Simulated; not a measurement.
# Mg2Au2O6, PBE: a self-consistent calculation at fixed positions

Program: an electronic-structure code (development build), plane waves with its own PAW datasets. The cell is a known structure type with other elements put in, at an estimated volume. It was generated, and needn't be a real material.

## Input

Lengths are in Å, energies in eV and positions fractional. Keys for the starting density, mixing and convergence are left out.

```yaml
crystal:
  lattice:
    - [2.461006, 4.262586, 0.0]
    - [-2.461006, 4.262586, 0.0]
    - [-2.461006, 1.420859, 4.56663]
  atoms:
    - { symbol: Mg, position: [0.359, 0.282, 0.077] }
    - { symbol: Mg, position: [0.641, 0.718, 0.923] }
    - { symbol: Au, position: [0.15363, 0.69274, 0.46089] }
    - { symbol: Au, position: [0.84637, 0.30726, 0.53911] }
    - { symbol: O, position: [0.5606, 0.2231, 0.7308] }
    - { symbol: O, position: [0.2163, 0.8298, 0.7308] }
    - { symbol: O, position: [0.9539, 0.4855, 0.7308] }
    - { symbol: O, position: [0.4394, 0.7769, 0.2692] }
    - { symbol: O, position: [0.7837, 0.1702, 0.2692] }
    - { symbol: O, position: [0.0461, 0.5145, 0.2692] }
kpoints:
  mp_grid: { grid: [5, 5, 4], shift: [0.0, 0.5, 0.0] }
magnetization:
  spin_polarized: false
scf:
  occupations: { method: fermi_dirac }
  lower_state_search: "off"
hamiltonian:
  pseudopotentials: { kind: paw }
  xc: pbe
basis:
  ecutwfc: 420
```

## Result

- Free energy: -33538.3588 eV per cell, -3353.8359 eV per atom (its zero depends on the PAW datasets)
- Energy extrapolated to zero smearing: -33538.2515 eV per cell
- Valence electrons: 94
- k-points at the start of the run: 51
- Spin: not polarised

Electrons near each atom are the smooth valence density's integral over a sphere (radii in Å: Mg 1.40, Au 1.40, O 0.95). The spheres may overlap, only waves up to 11 Å⁻¹ are summed, and the values aren't ionic charges.

| Atom | Electrons |
|---|---|
| Mg 1 | 9.74 |
| Mg 2 | 9.74 |
| Au 3 | 19.63 |
| Au 4 | 19.63 |
| O 5 | 5.92 |
| O 6 | 5.92 |
| O 7 | 5.92 |
| O 8 | 5.92 |
| O 9 | 5.92 |
| O 10 | 5.92 |

Long-wave Fourier components of the smooth valence density, as its integral over the cell times exp(-iG·r), in electrons:

| h k l | d, Å | Re | Im |
|---|---|---|---|
| 0 0 1 | 4.567 | -18.1 | 0.00 |
| 0 1 1 | 4.070 | 8.44 | 0.00 |
| 1 0 0 | 4.070 | 8.44 | 0.00 |
| 1 1 0 | 4.070 | 8.44 | 0.00 |
| 0 1 0 | 3.619 | -15.8 | 0.00 |
| 1 0 -1 | 3.619 | -15.8 | 0.00 |
| 1 1 1 | 3.619 | -15.8 | 0.00 |
| 0 1 2 | 2.670 | -25.5 | 0.00 |
| 1 0 1 | 2.670 | -25.5 | 0.00 |
| 1 1 -1 | 2.670 | -25.5 | 0.00 |
| 1 -1 -1 | 2.461 | 20.9 | 0.00 |
| 1 2 1 | 2.461 | 20.9 | 0.00 |
| 2 1 0 | 2.461 | 20.9 | 0.00 |
| 0 1 -1 | 2.305 | 4.36 | 0.00 |

This state isn't known to be the ground state.
